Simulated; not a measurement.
# Cu2O4Ga2, PBE: a self-consistent calculation at fixed positions

Program: an electronic-structure code (development build), plane waves with its own PAW datasets. The cell is strained, with displaced atoms. It was generated, and needn't be a real material.

## Input

Lengths are in Å, energies in eV and positions fractional. Keys for the starting density, mixing and convergence are left out.

```yaml
crystal:
  lattice:
    - [1.481892, 2.617067, 0.005921]
    - [-1.482809, 2.617597, -0.009762]
    - [0.059588, -0.008426, 11.688747]
  atoms:
    - { symbol: Cu, position: [0.317146, 0.277314, 0.255147] }
    - { symbol: Cu, position: [0.693973, 0.708839, 0.745964] }
    - { symbol: O, position: [0.282384, 0.395705, 0.062996] }
    - { symbol: O, position: [0.734842, 0.634648, 0.578079] }
    - { symbol: O, position: [0.326104, 0.297001, 0.405031] }
    - { symbol: O, position: [0.658323, 0.641618, 0.922985] }
    - { symbol: Ga, position: [0.097006, 0.905168, 0.005703] }
    - { symbol: Ga, position: [0.081239, 0.937893, 0.492629] }
kpoints:
  mp_grid: { grid: [7, 7, 2], shift: [0.5, 0.5, 0.5] }
magnetization:
  spin_polarized: false
scf:
  occupations: { method: fermi_dirac }
  lower_state_search: "off"
hamiltonian:
  pseudopotentials: { kind: paw }
  xc: pbe
basis:
  ecutwfc: 420
```

## Result

- Free energy: -23082.1339 eV per cell, -2885.2667 eV per atom (its zero depends on the PAW datasets)
- Energy extrapolated to zero smearing: -23082.1319 eV per cell
- Valence electrons: 88
- k-points at the start of the run: 49
- Spin: not polarised

Electrons near each atom are the smooth valence density's integral over a sphere (radii in Å: Cu 1.40, O 0.95, Ga 1.40). The spheres may overlap, only waves up to 11 Å⁻¹ are summed, and the values aren't ionic charges.

| Atom | Electrons |
|---|---|
| Cu 1 | 18.75 |
| Cu 2 | 18.35 |
| O 3 | 6.02 |
| O 4 | 5.72 |
| O 5 | 5.82 |
| O 6 | 5.80 |
| Ga 7 | 14.69 |
| Ga 8 | 12.93 |

Long-wave Fourier components of the smooth valence density, as the integral over the cell of the density times exp(-iG·r), in electrons:

| h k l | d, Å | Re | Im |
|---|---|---|---|
| 0 0 1 | 11.688 | -0.44 | -1.06 |
| 0 0 2 | 5.844 | 0.19 | 1.70 |
| 0 0 3 | 3.896 | 5.93 | -2.05 |
| 0 0 4 | 2.922 | 39.6 | -1.39 |
| 1 1 0 | 2.617 | -14.4 | -1.61 |
| 0 1 0 | 2.580 | -0.85 | 7.36 |
| 1 0 0 | 2.579 | -1.38 | -8.57 |
| 1 1 -1 | 2.555 | -18.5 | 1.19 |
| 1 1 1 | 2.553 | 24.0 | 0.97 |
| 0 1 -1 | 2.525 | 29.0 | 4.80 |
| 1 0 1 | 2.523 | -32.7 | -1.42 |
| 1 0 -1 | 2.514 | 30.8 | -2.24 |
| 0 1 1 | 2.514 | -33.9 | 0.35 |
| 1 1 -2 | 2.390 | 32.8 | -0.89 |

This state isn't known to be the ground state.
